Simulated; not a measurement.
# Au4Se8Na4, a composed functional: a self-consistent calculation at fixed positions

Program: an electronic-structure code (development build), plane waves with its own PAW datasets. The cell is a crystal's, with a point defect. It was generated, and needn't be a real material. It carries a charge of +1 e.

## Input

Lengths are in Å, energies in eV and positions fractional. Keys for the starting density, mixing and convergence are left out.

```yaml
crystal:
  lattice:
    - [7.152072, -0.009861, 0.008372]
    - [-0.011811, 8.429983, -0.085859]
    - [-1.799287, -0.064028, 6.627802]
  atoms:
    - { symbol: Au, position: [0.226681, 0.627869, 0.997238] }
    - { symbol: Se, position: [0.797069, 0.131512, 0.493873] }
    - { symbol: Au, position: [0.779686, 0.373876, 0.984004] }
    - { symbol: Au, position: [0.225483, 0.87239, 0.510822] }
    - { symbol: Se, position: [0.41726, 0.830783, 0.255703] }
    - { symbol: Au, position: [0.588533, 0.326063, 0.242949] }
    - { symbol: Se, position: [0.582825, 0.165345, 0.748617] }
    - { symbol: Se, position: [0.409373, 0.669173, 0.742342] }
    - { symbol: Na, position: [0.276449, 0.369199, 0.477274] }
    - { symbol: Na, position: [0.733468, 0.870852, 0.01633] }
    - { symbol: Na, position: [0.730812, 0.636622, 0.510949] }
    - { symbol: Na, position: [0.278551, 0.131418, 0.988786] }
    - { symbol: Se, position: [0.981908, 0.573185, 0.215091] }
    - { symbol: Se, position: [0.014713, 0.079789, 0.279551] }
    - { symbol: Se, position: [0.021567, 0.435477, 0.788293] }
    - { symbol: Se, position: [0.975572, 0.93017, 0.708765] }
kpoints:
  mp_grid: { grid: [3, 2, 3], shift: [0.5, 0.5, 0.0] }
magnetization:
  spin_polarized: false
scf:
  occupations: { method: fermi_dirac }
  lower_state_search: "off"
hamiltonian:
  pseudopotentials: { kind: paw }
  xc: { exchange: { slater: 0.55, b88: 0.45 }, correlation: vwn5 }
total_charge: 1
basis:
  ecutwfc: 420
```

## Result

- Free energy: -101712.6492 eV per cell, -6357.0406 eV per atom (its zero depends on the PAW datasets)
- Energy extrapolated to zero smearing: -101712.5504 eV per cell
- Valence electrons: 239
- k-points at the start of the run: 9
- Spin: not polarised

Electrons near each atom are the smooth valence density's integral over a sphere (radii in Å: Au 1.40, Se 1.40, Na 1.40). The spheres may overlap, only waves up to 11 Å⁻¹ are summed, and the values aren't ionic charges.

| Atom | Electrons |
|---|---|
| Au 1 | 17.92 |
| Se 2 | 14.98 |
| Au 3 | 17.92 |
| Au 4 | 17.86 |
| Se 5 | 14.97 |
| Au 6 | 17.83 |
| Se 7 | 14.94 |
| Se 8 | 15.01 |
| Na 9 | 8.22 |
| Na 10 | 8.22 |
| Na 11 | 8.21 |
| Na 12 | 8.22 |
| Se 13 | 14.94 |
| Se 14 | 14.95 |
| Se 15 | 15.03 |
| Se 16 | 14.96 |

Long-wave Fourier components of the smooth valence density, as the integral over the cell of the density times exp(-iG·r), in electrons:

| h k l | d, Å | Re | Im |
|---|---|---|---|
| 0 1 0 | 8.429 | -2.95 | -0.56 |
| 1 0 0 | 6.904 | 13.7 | -1.19 |
| 0 0 1 | 6.629 | 2.14 | -1.03 |
| 1 0 -1 | 5.561 | -2.68 | 1.02 |
| 1 -1 0 | 5.362 | -43.9 | -1.48 |
| 1 1 0 | 5.320 | 44.2 | -0.12 |
| 0 1 -1 | 5.262 | -29.5 | -3.45 |
| 0 1 1 | 5.160 | -36.4 | -3.12 |
| 1 1 -1 | 4.665 | -4.32 | 3.67 |
| 1 -1 -1 | 4.620 | -6.34 | 1.52 |
| 1 0 1 | 4.259 | 1.43 | 4.04 |
| 0 2 0 | 4.214 | -1.31 | 0.72 |
| 1 -1 1 | 3.829 | -35.1 | -2.76 |
| 1 1 1 | 3.774 | -32.6 | 2.98 |

This state isn't known to be the ground state.
